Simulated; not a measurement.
# Sr8O7, PBE: a self-consistent calculation at fixed positions

Program: an electronic-structure code (development build), plane waves with its own PAW datasets. The cell is a crystal's, with a point defect. It was generated, and needn't be a real material.

## Input

Lengths are in Å, energies in eV and positions fractional. Keys for the starting density, mixing and convergence are left out.

```yaml
crystal:
  lattice:
    - [0.0, 5.17984906, 5.17984906]
    - [5.17984906, 0.0, 5.17984906]
    - [5.17984906, 5.17984906, 0.0]
  atoms:
    - { symbol: Sr, position: [0.0, 0.0, 0.0] }
    - { symbol: Sr, position: [0.997825217, 0.997825217, 0.502174783], spin: 0.1667 }
    - { symbol: Sr, position: [0.997825217, 0.502174783, 0.997825217], spin: 0.1667 }
    - { symbol: Sr, position: [0.997825217, 0.502174783, 0.502174783], spin: 0.1667 }
    - { symbol: Sr, position: [0.502174783, 0.997825217, 0.997825217], spin: 0.1667 }
    - { symbol: Sr, position: [0.502174783, 0.997825217, 0.502174783], spin: 0.1667 }
    - { symbol: Sr, position: [0.502174783, 0.502174783, 0.997825217], spin: 0.1667 }
    - { symbol: Sr, position: [0.5, 0.5, 0.5] }
    - { symbol: O, position: [0.25, 0.25, 0.25] }
    - { symbol: O, position: [0.25, 0.25, 0.75] }
    - { symbol: O, position: [0.25, 0.75, 0.25] }
    - { symbol: O, position: [0.25, 0.75, 0.75] }
    - { symbol: O, position: [0.75, 0.25, 0.25] }
    - { symbol: O, position: [0.75, 0.25, 0.75] }
    - { symbol: O, position: [0.75, 0.75, 0.25] }
kpoints:
  mp_grid: { grid: [3, 3, 3], shift: [0.0, 0.0, 0.0] }
magnetization:
  spin_polarized: true
scf:
  occupations: { method: fermi_dirac }
hamiltonian:
  pseudopotentials: { kind: paw }
  xc: pbe
basis:
  ecutwfc: 420
total_charge: 1
```

## Result

- Free energy: -32355.5718 eV per cell, -2157.0381 eV per atom (its zero depends on the PAW datasets)
- Energy extrapolated to zero smearing: -32355.5685 eV per cell
- Valence electrons: 121
- k-points at the start of the run: 4
- Spin: collinear
- Total spin moment of the cell: about 1.0 μB

Electrons near each atom are the smooth valence density's integral over a sphere (radii in Å: Sr 1.40, O 0.95). The spheres may overlap, only waves up to 11 Å⁻¹ are summed, and the values aren't ionic charges. The spin moments are the program's own, from other spheres that don't overlap.

| Atom | Electrons | Spin moment, μB |
|---|---|---|
| Sr 1 | 8.12 | 0.00 |
| Sr 2 | 8.10 | 0.02 |
| Sr 3 | 8.10 | 0.02 |
| Sr 4 | 8.10 | 0.02 |
| Sr 5 | 8.10 | 0.02 |
| Sr 6 | 8.10 | 0.02 |
| Sr 7 | 8.10 | 0.02 |
| Sr 8 | 8.12 | 0.00 |
| O 9 | 5.58 | 0.04 |
| O 10 | 5.60 | 0.00 |
| O 11 | 5.60 | 0.00 |
| O 12 | 5.60 | 0.00 |
| O 13 | 5.60 | 0.00 |
| O 14 | 5.60 | 0.00 |
| O 15 | 5.60 | 0.00 |

Long-wave Fourier components of the smooth valence density, as its integral over the cell times exp(-iG·r), in electrons:

| h k l | d, Å | Re | Im |
|---|---|---|---|
| 0 0 1 | 5.981 | 0.00 | -5.18 |
| 0 1 0 | 5.981 | 0.00 | -5.18 |
| 1 0 0 | 5.981 | 0.00 | -5.18 |
| 1 1 1 | 5.981 | 0.00 | 5.18 |
| 0 1 1 | 5.180 | 5.78 | 0.00 |
| 1 0 1 | 5.180 | 5.78 | 0.00 |
| 1 1 0 | 5.180 | 5.78 | 0.00 |
| 0 1 -1 | 3.663 | -5.07 | 0.00 |
| 1 0 -1 | 3.663 | -5.07 | 0.00 |
| 1 1 2 | 3.663 | -5.07 | 0.00 |
| 1 2 1 | 3.663 | -5.07 | 0.00 |
| 1 -1 0 | 3.663 | -5.07 | 0.00 |
| 2 1 1 | 3.663 | -5.07 | 0.00 |
| 0 1 2 | 3.124 | 0.00 | 4.78 |

This state isn't known to be the ground state.
